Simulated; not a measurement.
# Se4Ho4F4, PBE: a self-consistent calculation at fixed positions

Program: an electronic-structure code (development build), plane waves with its own PAW datasets. The cell is a known structure type with other elements put in, then strained and with its atoms displaced. It was generated, and needn't be a real material.

## Input

Lengths are in Å, energies in eV and positions fractional. Keys for the starting density, mixing and convergence are left out.

```yaml
crystal:
  lattice:
    - [9.873075, 0.020905, 0.136159]
    - [0.013316, 6.361886, 0.101712]
    - [0.056046, 0.065725, 4.135404]
  atoms:
    - { symbol: Se, position: [0.408434, 0.232786, 0.274227] }
    - { symbol: Se, position: [0.580117, 0.775045, 0.759504] }
    - { symbol: Se, position: [0.917178, 0.288969, 0.258209] }
    - { symbol: Se, position: [0.077793, 0.726699, 0.74364] }
    - { symbol: Ho, position: [0.153791, 0.017149, 0.258962] }
    - { symbol: Ho, position: [0.833633, 0.946267, 0.734572] }
    - { symbol: Ho, position: [0.657129, 0.495961, 0.225633] }
    - { symbol: Ho, position: [0.345442, 0.532958, 0.773658] }
    - { symbol: F, position: [0.473936, 0.078047, 0.734252] }
    - { symbol: F, position: [0.516249, 0.902967, 0.220692] }
    - { symbol: F, position: [0.983767, 0.412778, 0.751605] }
    - { symbol: F, position: [0.0198, 0.558422, 0.232091] }
kpoints:
  mp_grid: { grid: [2, 3, 4], shift: [0.0, 0.5, 0.5] }
magnetization:
  spin_polarized: false
scf:
  occupations: { method: fermi_dirac }
  lower_state_search: "off"
hamiltonian:
  pseudopotentials: { kind: paw }
  xc: pbe
basis:
  ecutwfc: 420
```

## Result

- Free energy: -70379.4225 eV per cell, -5864.9519 eV per atom (its zero depends on the PAW datasets)
- Energy extrapolated to zero smearing: -70378.0147 eV per cell
- Valence electrons: 176
- k-points at the start of the run: 12
- Spin: not polarised

Electrons near each atom are the smooth valence density's integral over a sphere (radii in Å: Se 1.40, Ho 1.40, F 0.96). The spheres may overlap, only waves up to 11 Å⁻¹ are summed, and the values aren't ionic charges.

| Atom | Electrons |
|---|---|
| Se 1 | 15.05 |
| Se 2 | 15.19 |
| Se 3 | 15.09 |
| Se 4 | 15.13 |
| Ho 5 | 18.93 |
| Ho 6 | 18.95 |
| Ho 7 | 18.95 |
| Ho 8 | 18.93 |
| F 9 | 6.65 |
| F 10 | 6.65 |
| F 11 | 6.66 |
| F 12 | 6.68 |

Long-wave Fourier components of the smooth valence density, as the integral over the cell of the density times exp(-iG·r), in electrons:

| h k l | d, Å | Re | Im |
|---|---|---|---|
| 1 0 0 | 9.870 | -0.35 | -0.09 |
| 0 1 0 | 6.359 | -3.07 | 7.29 |
| 1 1 0 | 5.355 | 3.13 | -2.80 |
| 1 -1 0 | 5.337 | 12.2 | 0.42 |
| 2 0 0 | 4.935 | 24.7 | 0.86 |
| 0 0 1 | 4.133 | 1.25 | 0.30 |
| 2 1 0 | 3.906 | 33.8 | -3.04 |
| 2 -1 0 | 3.892 | -39.0 | -1.18 |
| 1 0 1 | 3.850 | -4.91 | -0.54 |
| 1 0 -1 | 3.776 | -2.62 | 2.41 |
| 0 1 1 | 3.517 | -52.7 | 5.77 |
| 0 1 -1 | 3.416 | 38.4 | 1.62 |
| 1 1 1 | 3.339 | -49.5 | -4.37 |
| 3 0 0 | 3.290 | 2.49 | -5.36 |

This state isn't known to be the ground state. Spin polarisation was switched off, and a magnetic state may lie much lower.
